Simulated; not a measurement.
# Th4Se12Mn4, a composed functional: a self-consistent calculation at fixed positions

Program: an electronic-structure code (development build), plane waves with its own PAW datasets. The cell is disordered. It was generated, and needn't be a real material.

## Input

Lengths are in Å, energies in eV and positions fractional. Keys for the starting density, mixing and convergence are left out.

```yaml
crystal:
  lattice:
    - [7.327527, -1.133364, -0.020552]
    - [-1.454247, 9.084112, -1.566113]
    - [-0.377417, 0.571949, 7.763923]
  atoms:
    - { symbol: Th, position: [0.009123, 0.491702, 0.255044] }
    - { symbol: Th, position: [0.163631, 0.07629, 0.462988] }
    - { symbol: Th, position: [0.100102, 0.467876, 0.744986] }
    - { symbol: Th, position: [0.397333, 0.784045, 0.537395] }
    - { symbol: Se, position: [0.826737, 0.744692, 0.478102] }
    - { symbol: Se, position: [0.935213, 0.803007, 0.814804] }
    - { symbol: Se, position: [0.446326, 0.50976, 0.285253] }
    - { symbol: Se, position: [0.77138, 0.539245, 0.929821] }
    - { symbol: Mn, position: [0.25159, 0.786782, 0.014199] }
    - { symbol: Mn, position: [0.472126, 0.3512, 0.71569] }
    - { symbol: Mn, position: [0.37552, 0.050515, 0.832536] }
    - { symbol: Mn, position: [0.725254, 0.256312, 0.4897] }
    - { symbol: Se, position: [0.51281, 0.662329, 0.881857] }
    - { symbol: Se, position: [0.591841, 0.805516, 0.193441] }
    - { symbol: Se, position: [0.681711, 0.946886, 0.871943] }
    - { symbol: Se, position: [0.160765, 0.088086, 0.083044] }
    - { symbol: Se, position: [0.941952, 0.812458, 0.170416] }
    - { symbol: Se, position: [0.003599, 0.123535, 0.804377] }
    - { symbol: Se, position: [0.53952, 0.289945, 0.114308] }
    - { symbol: Se, position: [0.736831, 0.239359, 0.862254] }
kpoints:
  mp_grid: { grid: [3, 2, 3], shift: [0.0, 0.0, 0.5] }
magnetization:
  spin_polarized: false
scf:
  occupations: { method: fermi_dirac }
  lower_state_search: "off"
hamiltonian:
  pseudopotentials: { kind: paw }
  xc: { exchange: r2scan, correlation: pbe }
basis:
  ecutwfc: 500
```

## Result

- Free energy: -134301.2818 eV per cell, -6715.0641 eV per atom (its zero depends on the PAW datasets)
- Energy extrapolated to zero smearing: -134300.9453 eV per cell
- Valence electrons: 300
- k-points at the start of the run: 10
- Spin: not polarised

Electrons near each atom are the smooth valence density's integral over a sphere (radii in Å: Th 1.40, Se 1.40, Mn 1.40). The spheres may overlap, only waves up to 11 Å⁻¹ are summed, and the values aren't ionic charges.

| Atom | Electrons |
|---|---|
| Th 1 | 8.36 |
| Th 2 | 8.40 |
| Th 3 | 8.45 |
| Th 4 | 8.42 |
| Se 5 | 14.95 |
| Se 6 | 14.99 |
| Se 7 | 14.93 |
| Se 8 | 15.13 |
| Mn 9 | 14.03 |
| Mn 10 | 14.01 |
| Mn 11 | 14.11 |
| Mn 12 | 13.85 |
| Se 13 | 15.16 |
| Se 14 | 15.07 |
| Se 15 | 15.11 |
| Se 16 | 15.10 |
| Se 17 | 15.10 |
| Se 18 | 15.17 |
| Se 19 | 14.91 |
| Se 20 | 15.16 |

Long-wave Fourier components of the smooth valence density, as its integral over the cell times exp(-iG·r), in electrons:

| h k l | d, Å | Re | Im |
|---|---|---|---|
| 0 1 0 | 8.839 | 11.7 | 18.3 |
| 0 0 1 | 7.730 | 58.1 | 29.2 |
| 1 0 0 | 7.037 | -15.5 | 29.7 |
| 1 -1 0 | 6.588 | 29.9 | -26.6 |
| 0 1 -1 | 6.173 | -5.94 | -5.88 |
| 0 1 1 | 5.520 | 37.9 | 26.3 |
| 1 0 -1 | 5.463 | 5.21 | -2.77 |
| 1 -1 -1 | 5.023 | 4.37 | 1.94 |
| 1 -1 1 | 5.005 | -2.22 | -24.3 |
| 1 0 1 | 4.978 | -19.0 | 3.71 |
| 1 1 0 | 4.825 | 19.4 | -2.40 |
| 0 2 0 | 4.420 | -38.6 | 4.78 |
| 1 -2 0 | 4.407 | 28.9 | -23.7 |
| 1 1 -1 | 4.345 | 3.29 | -15.0 |

This state isn't known to be the ground state.
